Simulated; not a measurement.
# Ni2S2Tl, PBE: a self-consistent calculation at fixed positions

Program: an electronic-structure code (development build), plane waves with its own PAW datasets. The cell is strained, with displaced atoms. It was generated, and needn't be a real material.

## Input

Lengths are in Å, energies in eV and positions fractional. Keys for the starting density, mixing and convergence are left out.

```yaml
crystal:
  lattice:
    - [-0.01506, 3.723519, 0.012342]
    - [3.684751, -0.01506, -0.038217]
    - [1.899196, 1.833449, -6.13368]
  atoms:
    - { symbol: Ni, position: [0.752784, 0.239609, 0.523821], spin: 2, spin_axis: [-0.56057, 0.73659, 0.37842] }
    - { symbol: Ni, position: [0.282043, 0.738071, 0.492594], spin: 2, spin_axis: [0.63738, 0.76736, 0.07007] }
    - { symbol: S, position: [0.374847, 0.339718, 0.285344] }
    - { symbol: S, position: [0.593019, 0.672219, 0.69015] }
    - { symbol: Tl, position: [0.01222, 0.001456, 0.014696] }
kpoints:
  mp_grid: { grid: [5, 5, 3], shift: [0.5, 0.5, 0.0] }
magnetization:
  noncollinear: true
  spin_orbit: false
scf:
  occupations: { method: fermi_dirac }
hamiltonian:
  pseudopotentials: { kind: paw }
  xc: pbe
basis:
  ecutwfc: 420
```

## Result

- Free energy: -24928.6064 eV per cell, -4985.7213 eV per atom (its zero depends on the PAW datasets)
- Energy extrapolated to zero smearing: -24928.5308 eV per cell
- Valence electrons: 61
- k-points at the start of the run: 38
- Spin: spinor wavefunctions, with every site's spin moment under 0.01 μB

Electrons near each atom are the smooth valence density's integral over a sphere (radii in Å: Ni 1.38, S 1.32, Tl 1.40). The spheres may overlap, only waves up to 11 Å⁻¹ are summed, and the values aren't ionic charges.

| Atom | Electrons |
|---|---|
| Ni 1 | 18.19 |
| Ni 2 | 18.36 |
| S 3 | 5.48 |
| S 4 | 5.93 |
| Tl 5 | 11.18 |

Long-wave Fourier components of the smooth valence density, as its integral over the cell times exp(-iG·r), in electrons:

| h k l | d, Å | Re | Im |
|---|---|---|---|
| 0 0 1 | 6.120 | -25.2 | 0.49 |
| 1 0 0 | 3.569 | 0.26 | -0.85 |
| 1 0 1 | 3.556 | 5.37 | -1.75 |
| 0 1 1 | 3.548 | 6.52 | -0.93 |
| 0 1 0 | 3.508 | 4.58 | 0.03 |
| 0 0 2 | 3.060 | 29.3 | -4.79 |
| 0 1 2 | 2.763 | 4.95 | -0.56 |
| 1 0 -1 | 2.759 | 14.9 | -0.10 |
| 1 0 2 | 2.741 | 12.8 | -1.08 |
| 0 1 -1 | 2.706 | 7.82 | -0.27 |
| 1 -1 0 | 2.629 | -15.2 | 4.68 |
| 1 1 1 | 2.608 | -15.5 | 1.84 |
| 1 -1 -1 | 2.433 | 29.1 | -2.93 |
| 1 1 2 | 2.408 | 27.4 | -5.12 |

This state isn't known to be the ground state.
